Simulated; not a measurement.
# Ba2P2Ag2, r2SCAN: a self-consistent calculation at fixed positions

Program: an electronic-structure code (development build), plane waves with its own PAW datasets. The cell is disordered. It was generated, and needn't be a real material.

## Input

Lengths are in Å, energies in eV and positions fractional. Keys for the starting density, mixing and convergence are left out.

```yaml
crystal:
  lattice:
    - [5.471348, 1.069465, -0.354361]
    - [-0.550629, 5.659919, 1.208777]
    - [1.113618, -0.445092, 5.408378]
  atoms:
    - { symbol: Ba, position: [0.316876, 0.865441, 0.650709] }
    - { symbol: Ba, position: [0.756739, 0.050167, 0.027228] }
    - { symbol: P, position: [0.909568, 0.21968, 0.495183] }
    - { symbol: P, position: [0.232044, 0.172517, 0.174719] }
    - { symbol: Ag, position: [0.624763, 0.531015, 0.274132] }
    - { symbol: Ag, position: [0.128044, 0.616752, 0.202681] }
kpoints:
  mp_grid: { grid: [3, 3, 4], shift: [0.5, 0.5, 0.5] }
magnetization:
  spin_polarized: false
scf:
  occupations: { method: gaussian, width: 0.2139 }
  lower_state_search: "off"
hamiltonian:
  pseudopotentials: { kind: paw }
  xc: r2scan
basis:
  ecutwfc: 500
```

## Result

- Free energy: -28656.7819 eV per cell, -4776.1303 eV per atom (its zero depends on the PAW datasets)
- Energy extrapolated to zero smearing: -28656.7590 eV per cell
- Valence electrons: 68
- k-points at the start of the run: 18
- Spin: not polarised

Electrons near each atom are the smooth valence density's integral over a sphere (radii in Å: Ba 1.40, P 1.39, Ag 1.40). The spheres may overlap, only waves up to 11 Å⁻¹ are summed, and the values aren't ionic charges.

| Atom | Electrons |
|---|---|
| Ba 1 | 7.38 |
| Ba 2 | 7.46 |
| P 3 | 4.45 |
| P 4 | 4.46 |
| Ag 5 | 18.06 |
| Ag 6 | 18.06 |

Long-wave Fourier components of the smooth valence density, as the integral over the cell of the density times exp(-iG·r), in electrons:

| h k l | d, Å | Re | Im |
|---|---|---|---|
| 0 1 0 | 5.768 | -15.0 | 10.4 |
| 1 0 0 | 5.533 | 0.95 | -1.37 |
| 0 0 1 | 5.474 | 3.13 | -31.6 |
| 0 1 1 | 4.178 | 8.76 | 26.5 |
| 1 1 0 | 4.137 | 11.7 | -1.22 |
| 1 0 1 | 4.130 | 6.24 | -1.14 |
| 1 -1 0 | 3.862 | -6.88 | -2.25 |
| 0 1 -1 | 3.791 | -5.26 | -24.6 |
| 1 0 -1 | 3.690 | 1.54 | 0.95 |
| 1 1 1 | 3.575 | 1.30 | 9.14 |
| 1 -1 1 | 3.176 | -8.40 | 0.90 |
| 1 -1 -1 | 3.136 | 2.74 | 5.92 |
| 1 1 -1 | 3.081 | -6.91 | 15.8 |
| 0 2 0 | 2.884 | 12.4 | -17.7 |

This state isn't known to be the ground state.
